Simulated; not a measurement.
# HBa2ZnO6, PBE: a self-consistent calculation at fixed positions

Program: an electronic-structure code (development build), plane waves with its own PAW datasets. The cell is a known structure type with other elements put in, at an estimated volume. It was generated, and needn't be a real material.

## Input

Lengths are in Å, energies in eV and positions fractional. Keys for the starting density, mixing and convergence are left out.

```yaml
crystal:
  lattice:
    - [0.0, 4.024071, 4.024071]
    - [4.024071, 0.0, 4.024071]
    - [4.024071, 4.024071, 0.0]
  atoms:
    - { symbol: H, position: [0.0, 0.0, 0.0] }
    - { symbol: Ba, position: [0.25, 0.25, 0.25] }
    - { symbol: Ba, position: [0.75, 0.75, 0.75] }
    - { symbol: Zn, position: [0.5, 0.5, 0.5] }
    - { symbol: O, position: [0.776, 0.224, 0.224] }
    - { symbol: O, position: [0.224, 0.776, 0.224] }
    - { symbol: O, position: [0.224, 0.776, 0.776] }
    - { symbol: O, position: [0.776, 0.224, 0.776] }
    - { symbol: O, position: [0.224, 0.224, 0.776] }
    - { symbol: O, position: [0.776, 0.776, 0.224] }
kpoints:
  mp_grid: { grid: [4, 4, 4], shift: [0.0, 0.0, 0.0] }
magnetization:
  spin_polarized: false
scf:
  occupations: { method: fermi_dirac }
  lower_state_search: "off"
hamiltonian:
  pseudopotentials: { kind: paw }
  xc: pbe
basis:
  ecutwfc: 420
```

## Result

- Free energy: -18631.1531 eV per cell, -1863.1153 eV per atom (its zero depends on the PAW datasets)
- Energy extrapolated to zero smearing: -18630.9303 eV per cell
- Valence electrons: 69
- k-points at the start of the run: 8
- Spin: not polarised

Electrons near each atom are the smooth valence density's integral over a sphere (radii in Å: H 0.66, Ba 1.40, Zn 1.40, O 0.95). The spheres may overlap, only waves up to 11 Å⁻¹ are summed, and the values aren't ionic charges.

| Atom | Electrons |
|---|---|
| H 1 | 0.36 |
| Ba 2 | 7.37 |
| Ba 3 | 7.37 |
| Zn 4 | 11.16 |
| O 5 | 5.39 |
| O 6 | 5.39 |
| O 7 | 5.39 |
| O 8 | 5.39 |
| O 9 | 5.39 |
| O 10 | 5.39 |

Long-wave Fourier components of the smooth valence density, as its integral over the cell times exp(-iG·r), in electrons:

| h k l | d, Å | Re | Im |
|---|---|---|---|
| 0 0 1 | 4.647 | -4.09 | 0.00 |
| 0 1 0 | 4.647 | -4.09 | 0.00 |
| 1 0 0 | 4.647 | -4.09 | 0.00 |
| 1 1 1 | 4.647 | -4.09 | 0.00 |
| 0 1 1 | 4.024 | 10.2 | 0.00 |
| 1 0 1 | 4.024 | 10.2 | 0.00 |
| 1 1 0 | 4.024 | 10.2 | 0.00 |
| 0 1 -1 | 2.845 | 7.07 | 0.00 |
| 1 0 -1 | 2.845 | 7.07 | 0.00 |
| 1 1 2 | 2.845 | 7.07 | 0.00 |
| 1 2 1 | 2.845 | 7.07 | 0.00 |
| 1 -1 0 | 2.845 | 7.07 | 0.00 |
| 2 1 1 | 2.845 | 7.07 | 0.00 |
| 1 1 -1 | 2.427 | -8.17 | 0.00 |

This state isn't known to be the ground state.
